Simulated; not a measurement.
# Cl6KAgCs2, r2SCAN: a self-consistent calculation at fixed positions

Program: an electronic-structure code (development build), plane waves with its own PAW datasets. The cell is a known structure type with other elements put in, at an estimated volume. It was generated, and needn't be a real material.

## Input

Lengths are in Å, energies in eV and positions fractional. Keys for the starting density, mixing and convergence are left out.

```yaml
crystal:
  lattice:
    - [0.0, 5.23662, 5.23662]
    - [5.23662, 0.0, 5.23662]
    - [5.23662, 5.23662, 0.0]
  atoms:
    - { symbol: Cl, position: [0.77, 0.23, 0.23] }
    - { symbol: Cl, position: [0.23, 0.77, 0.23] }
    - { symbol: Cl, position: [0.23, 0.77, 0.77] }
    - { symbol: Cl, position: [0.77, 0.23, 0.77] }
    - { symbol: Cl, position: [0.23, 0.23, 0.77] }
    - { symbol: Cl, position: [0.77, 0.77, 0.23] }
    - { symbol: K, position: [0.5, 0.5, 0.5] }
    - { symbol: Ag, position: [0.0, 0.0, 0.0] }
    - { symbol: Cs, position: [0.25, 0.25, 0.25] }
    - { symbol: Cs, position: [0.75, 0.75, 0.75] }
kpoints:
  mp_grid: { grid: [3, 3, 3], shift: [0.0, 0.0, 0.0] }
magnetization:
  spin_polarized: false
scf:
  occupations: { method: fermi_dirac }
  lower_state_search: "off"
hamiltonian:
  pseudopotentials: { kind: paw }
  xc: r2scan
basis:
  ecutwfc: 500
```

## Result

- Free energy: -27034.2303 eV per cell, -2703.4230 eV per atom (its zero depends on the PAW datasets)
- Energy extrapolated to zero smearing: -27034.1221 eV per cell
- Valence electrons: 88
- k-points at the start of the run: 4
- Spin: not polarised

Electrons near each atom are the smooth valence density's integral over a sphere (radii in Å: Cl 1.28, K 1.40, Ag 1.40, Cs 1.40). The spheres may overlap, only waves up to 11 Å⁻¹ are summed, and the values aren't ionic charges.

| Atom | Electrons |
|---|---|
| Cl 1 | 6.23 |
| Cl 2 | 6.23 |
| Cl 3 | 6.23 |
| Cl 4 | 6.23 |
| Cl 5 | 6.23 |
| Cl 6 | 6.23 |
| K 7 | 7.94 |
| Ag 8 | 18.19 |
| Cs 9 | 6.67 |
| Cs 10 | 6.67 |

Long-wave Fourier components of the smooth valence density, as its integral over the cell times exp(-iG·r), in electrons:

| h k l | d, Å | Re | Im |
|---|---|---|---|
| 0 0 1 | 6.047 | 13.8 | 0.00 |
| 0 1 0 | 6.047 | 13.8 | 0.00 |
| 1 0 0 | 6.047 | 13.8 | 0.00 |
| 1 1 1 | 6.047 | 13.8 | 0.00 |
| 0 1 1 | 5.237 | 22.9 | 0.00 |
| 1 0 1 | 5.237 | 22.9 | 0.00 |
| 1 1 0 | 5.237 | 22.9 | 0.00 |
| 0 1 -1 | 3.703 | 20.0 | 0.00 |
| 1 0 -1 | 3.703 | 20.0 | 0.00 |
| 1 1 2 | 3.703 | 20.0 | 0.00 |
| 1 2 1 | 3.703 | 20.0 | 0.00 |
| 1 -1 0 | 3.703 | 20.0 | 0.00 |
| 2 1 1 | 3.703 | 20.0 | 0.00 |
| 0 1 2 | 3.158 | 6.75 | 0.00 |

This state isn't known to be the ground state.
